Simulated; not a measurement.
# Ag4Yb4, PBE: a self-consistent calculation at fixed positions

Program: an electronic-structure code (development build), plane waves with its own PAW datasets. The cell matches entry 1509566 of the Crystallography Open Database, at 0.988 times its volume per atom.

## Input

Lengths are in Å, energies in eV and positions fractional. Keys for the starting density, mixing and convergence are left out.

```yaml
crystal:
  lattice:
    - [7.56038291, 0.0, 0.0]
    - [0.0, 4.6517771, 0.0]
    - [0.0, 0.0, 6.00746631]
  atoms:
    - { symbol: Ag, position: [0.041, 0.25, 0.603] }
    - { symbol: Ag, position: [0.459, 0.75, 0.103] }
    - { symbol: Ag, position: [0.541, 0.25, 0.897] }
    - { symbol: Ag, position: [0.959, 0.75, 0.397] }
    - { symbol: Yb, position: [0.167, 0.25, 0.147] }
    - { symbol: Yb, position: [0.333, 0.75, 0.647] }
    - { symbol: Yb, position: [0.667, 0.25, 0.353] }
    - { symbol: Yb, position: [0.833, 0.75, 0.853] }
kpoints:
  mp_grid: { grid: [3, 4, 3], shift: [0.5, 0.5, 0.5] }
magnetization:
  spin_polarized: true
scf:
  occupations: { method: fermi_dirac }
hamiltonian:
  pseudopotentials: { kind: paw }
  xc: pbe
basis:
  ecutwfc: 420
```

## Result

- Free energy: -85544.5872 eV per cell, -10693.0734 eV per atom (its zero depends on the PAW datasets)
- Energy extrapolated to zero smearing: -85544.3729 eV per cell
- Valence electrons: 172
- k-points at the start of the run: 8
- Spin: collinear, with every site's spin moment under 0.01 μB

Electrons near each atom are the smooth valence density's integral over a sphere (radii in Å: Ag 1.40, Yb 1.40). The spheres may overlap, only waves up to 11 Å⁻¹ are summed, and the values aren't ionic charges.

| Atom | Electrons |
|---|---|
| Ag 1 | 18.17 |
| Ag 2 | 18.17 |
| Ag 3 | 18.17 |
| Ag 4 | 18.17 |
| Yb 5 | 21.98 |
| Yb 6 | 21.98 |
| Yb 7 | 21.98 |
| Yb 8 | 21.98 |

Long-wave Fourier components of the smooth valence density, as its integral over the cell times exp(-iG·r), in electrons:

| h k l | d, Å | Re | Im |
|---|---|---|---|
| 1 0 1 | 4.703 | -25.1 | 0.00 |
| 1 0 -1 | 4.703 | -25.1 | 0.00 |
| 2 0 0 | 3.780 | 13.4 | 0.00 |
| 0 1 1 | 3.678 | -23.5 | 0.00 |
| 0 1 -1 | 3.678 | 23.5 | 0.00 |
| 1 1 1 | 3.307 | -25.3 | 0.00 |
| 1 1 -1 | 3.307 | -25.3 | 0.00 |
| 1 -1 1 | 3.307 | 25.3 | 0.00 |
| 1 -1 -1 | 3.307 | 25.3 | 0.00 |
| 2 0 1 | 3.200 | -31.3 | 0.00 |
| 2 0 -1 | 3.200 | 31.3 | 0.00 |
| 0 0 2 | 3.004 | -4.28 | 0.00 |
| 2 1 0 | 2.934 | -80.5 | 0.00 |
| 2 -1 0 | 2.934 | 80.5 | 0.00 |

This state isn't known to be the ground state.
